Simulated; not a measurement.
# Sc6Sb2Ni, r2SCAN with spin-orbit coupling: a self-consistent calculation at fixed positions

Program: an electronic-structure code (development build), plane waves with its own PAW datasets. The cell is a known structure type with other elements put in, then strained and with its atoms displaced. It was generated, and needn't be a real material.

## Input

Lengths are in Å, energies in eV and positions fractional. Keys for the starting density, mixing and convergence are left out.

```yaml
crystal:
  lattice:
    - [3.684057, 6.347657, 0.00662]
    - [-3.557167, 6.274397, -0.108346]
    - [0.059657, -0.030477, 3.811281]
  atoms:
    - { symbol: Sc, position: [0.238915, 0.786298, 0.990992] }
    - { symbol: Sc, position: [0.770836, 0.983531, 0.013924] }
    - { symbol: Sc, position: [0.99635, 0.255495, 0.956555] }
    - { symbol: Sb, position: [0.339301, 0.340415, 0.994304] }
    - { symbol: Sb, position: [0.668665, 0.668597, 0.017843] }
    - { symbol: Sc, position: [0.600887, 0.382046, 0.512429] }
    - { symbol: Sc, position: [0.411247, 0.985009, 0.463638] }
    - { symbol: Sc, position: [0.019679, 0.625325, 0.506048] }
    - { symbol: Ni, position: [0.996814, 0.000777, 0.500422] }
kpoints:
  mp_grid: { grid: [3, 3, 5], shift: [0.0, 0.5, 0.0] }
magnetization:
  noncollinear: true
  spin_orbit: true
scf:
  occupations: { method: gaussian, width: 0.0138 }
hamiltonian:
  pseudopotentials: { kind: paw_fr }
  xc: r2scan
basis:
  ecutwfc: 500
```

## Result

- Free energy: -31664.5075 eV per cell, -3518.2786 eV per atom (its zero depends on the PAW datasets)
- Energy extrapolated to zero smearing: -31664.5072 eV per cell
- Valence electrons: 114
- k-points at the start of the run: 23
- Spin: spinor wavefunctions, with every site's spin moment under 0.01 μB

Electrons near each atom are the smooth valence density's integral over a sphere (radii in Å: Sc 1.40, Sb 1.40, Ni 1.38). The spheres may overlap, only waves up to 11 Å⁻¹ are summed, and the values aren't ionic charges.

| Atom | Electrons |
|---|---|
| Sc 1 | 9.82 |
| Sc 2 | 9.80 |
| Sc 3 | 9.69 |
| Sb 4 | 13.50 |
| Sb 5 | 13.54 |
| Sc 6 | 9.59 |
| Sc 7 | 9.64 |
| Sc 8 | 9.64 |
| Ni 9 | 17.99 |

Long-wave Fourier components of the smooth valence density, as its integral over the cell times exp(-iG·r), in electrons:

| h k l | d, Å | Re | Im |
|---|---|---|---|
| 1 0 0 | 6.335 | 8.61 | 0.24 |
| 1 1 0 | 6.309 | 10.1 | 2.18 |
| 0 1 0 | 6.223 | 10.5 | 2.26 |
| 0 0 1 | 3.809 | 5.96 | 0.17 |
| 2 1 0 | 3.670 | 20.2 | 2.27 |
| 1 -1 0 | 3.619 | 18.8 | -2.20 |
| 1 2 0 | 3.605 | 19.0 | -4.79 |
| 0 1 -1 | 3.302 | -16.0 | 2.47 |
| 1 0 1 | 3.293 | -10.7 | 3.64 |
| 1 1 -1 | 3.285 | -13.8 | -5.05 |
| 1 1 1 | 3.237 | -13.7 | -0.23 |
| 1 0 -1 | 3.237 | -12.7 | -2.92 |
| 0 1 1 | 3.199 | -9.69 | -2.04 |
| 2 0 0 | 3.167 | 9.94 | 0.12 |

A later search on this cell and these settings reached a lower state, so the state above isn't the ground state.
